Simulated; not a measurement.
# Sb4As2Se4, r2SCAN: a self-consistent calculation at fixed positions

Program: an electronic-structure code (development build), plane waves with its own PAW datasets. The cell is a known structure type with other elements put in, at an estimated volume. It was generated, and needn't be a real material.

## Input

Lengths are in Å, energies in eV and positions fractional. Keys for the starting density, mixing and convergence are left out.

```yaml
crystal:
  lattice:
    - [0.0, 4.105137, 0.0]
    - [5.573406, -2.052569, 0.0]
    - [-0.048901, 2.052569, -11.713629]
  atoms:
    - { symbol: Sb, position: [0.9548, 0.7341, 0.8245] }
    - { symbol: Sb, position: [0.0452, 0.2659, 0.1755] }
    - { symbol: Sb, position: [0.8119, 0.2259, 0.6021] }
    - { symbol: Sb, position: [0.1881, 0.7741, 0.3979] }
    - { symbol: As, position: [0.3942, 0.7728, 0.9844] }
    - { symbol: As, position: [0.6058, 0.2272, 0.0156] }
    - { symbol: Se, position: [0.2114, 0.1852, 0.7624] }
    - { symbol: Se, position: [0.7886, 0.8148, 0.2376] }
    - { symbol: Se, position: [0.5937, 0.779, 0.5916] }
    - { symbol: Se, position: [0.4063, 0.221, 0.4084] }
kpoints:
  mp_grid: { grid: [5, 3, 2], shift: [0.5, 0.0, 0.0] }
magnetization:
  spin_polarized: false
scf:
  occupations: { method: fermi_dirac }
  lower_state_search: "off"
hamiltonian:
  pseudopotentials: { kind: paw }
  xc: r2scan
basis:
  ecutwfc: 500
```

## Result

- Free energy: -57639.7314 eV per cell, -5763.9731 eV per atom (its zero depends on the PAW datasets)
- Energy extrapolated to zero smearing: -57639.7292 eV per cell
- Valence electrons: 154
- k-points at the start of the run: 16
- Spin: not polarised

Electrons near each atom are the smooth valence density's integral over a sphere (radii in Å: Sb 1.40, As 1.40, Se 1.40). The spheres may overlap, only waves up to 11 Å⁻¹ are summed, and the values aren't ionic charges.

| Atom | Electrons |
|---|---|
| Sb 1 | 12.97 |
| Sb 2 | 12.97 |
| Sb 3 | 12.95 |
| Sb 4 | 12.95 |
| As 5 | 13.89 |
| As 6 | 13.89 |
| Se 7 | 15.02 |
| Se 8 | 15.02 |
| Se 9 | 15.06 |
| Se 10 | 15.06 |

Long-wave Fourier components of the smooth valence density, as its integral over the cell times exp(-iG·r), in electrons:

| h k l | d, Å | Re | Im |
|---|---|---|---|
| 0 0 1 | 11.714 | -4.74 | 0.00 |
| 0 0 2 | 5.857 | 1.66 | 0.00 |
| 0 1 0 | 5.573 | 21.2 | 0.00 |
| 0 1 -1 | 5.041 | -4.45 | 0.00 |
| 0 1 1 | 5.025 | -2.95 | 0.00 |
| 0 1 -2 | 4.046 | 13.1 | 0.00 |
| 0 1 2 | 4.029 | -18.1 | 0.00 |
| 0 0 3 | 3.905 | 6.67 | 0.00 |
| 1 0 0 | 3.802 | -4.73 | 0.00 |
| 1 -1 1 | 3.802 | -4.73 | 0.00 |
| 1 0 1 | 3.800 | 3.62 | 0.00 |
| 1 -1 0 | 3.800 | 3.62 | 0.00 |
| 1 -1 2 | 3.457 | 1.01 | 0.00 |
| 1 0 -1 | 3.457 | 1.01 | 0.00 |

This state isn't known to be the ground state.
